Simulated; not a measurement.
# Rh4Th2, PBE: a self-consistent calculation at fixed positions

Program: an electronic-structure code (development build), plane waves with its own PAW datasets. The cell matches entry 1523002 of the Crystallography Open Database, at 0.990 times its volume per atom.

## Input

Lengths are in Å, energies in eV and positions fractional. Keys for the starting density, mixing and convergence are left out.

```yaml
crystal:
  lattice:
    - [2.306674, 3.995275, 0.0]
    - [-2.306674, 3.995275, 0.0]
    - [0.0, 0.0, 5.829223]
  atoms:
    - { symbol: Rh, position: [0.0, 0.0, 0.0] }
    - { symbol: Rh, position: [0.0, 0.0, 0.5] }
    - { symbol: Th, position: [0.3333, 0.3334, 0.25] }
    - { symbol: Th, position: [0.6666, 0.6667, 0.75] }
    - { symbol: Rh, position: [0.3333, 0.3334, 0.75] }
    - { symbol: Rh, position: [0.6666, 0.6667, 0.25] }
kpoints:
  mp_grid: { grid: [5, 5, 3], shift: [0.0, 0.0, 0.0] }
magnetization:
  spin_polarized: false
scf:
  occupations: { method: fermi_dirac }
  lower_state_search: "off"
hamiltonian:
  pseudopotentials: { kind: paw }
  xc: pbe
basis:
  ecutwfc: 420
```

## Result

- Free energy: -52083.4241 eV per cell, -8680.5707 eV per atom (its zero depends on the PAW datasets)
- Energy extrapolated to zero smearing: -52083.3977 eV per cell
- Valence electrons: 92
- k-points at the start of the run: 18
- Spin: not polarised

Electrons near each atom are the smooth valence density's integral over a sphere (radii in Å: Rh 1.40, Th 1.40). The spheres may overlap, only waves up to 11 Å⁻¹ are summed, and the values aren't ionic charges.

| Atom | Electrons |
|---|---|
| Rh 1 | 16.31 |
| Rh 2 | 16.31 |
| Th 3 | 8.90 |
| Th 4 | 8.90 |
| Rh 5 | 16.64 |
| Rh 6 | 16.64 |

Long-wave Fourier components of the smooth valence density, as its integral over the cell times exp(-iG·r), in electrons:

| h k l | d, Å | Re | Im |
|---|---|---|---|
| 0 1 0 | 3.995 | 6.83 | 0.01 |
| 1 0 0 | 3.995 | 6.83 | -0.01 |
| 1 1 0 | 3.995 | 6.84 | 0.00 |
| 0 1 1 | 3.296 | 12.0 | 0.00 |
| 0 1 -1 | 3.296 | -12.0 | 0.00 |
| 1 0 1 | 3.296 | 12.0 | 0.00 |
| 1 0 -1 | 3.296 | -12.0 | 0.00 |
| 1 1 1 | 3.296 | -12.0 | 0.00 |
| 1 1 -1 | 3.296 | 12.0 | 0.00 |
| 0 0 2 | 2.915 | -7.34 | 0.00 |
| 0 1 2 | 2.355 | 27.2 | 0.00 |
| 0 1 -2 | 2.355 | 27.2 | 0.00 |
| 1 0 2 | 2.355 | 27.2 | 0.00 |
| 1 0 -2 | 2.355 | 27.2 | 0.00 |

This state isn't known to be the ground state.
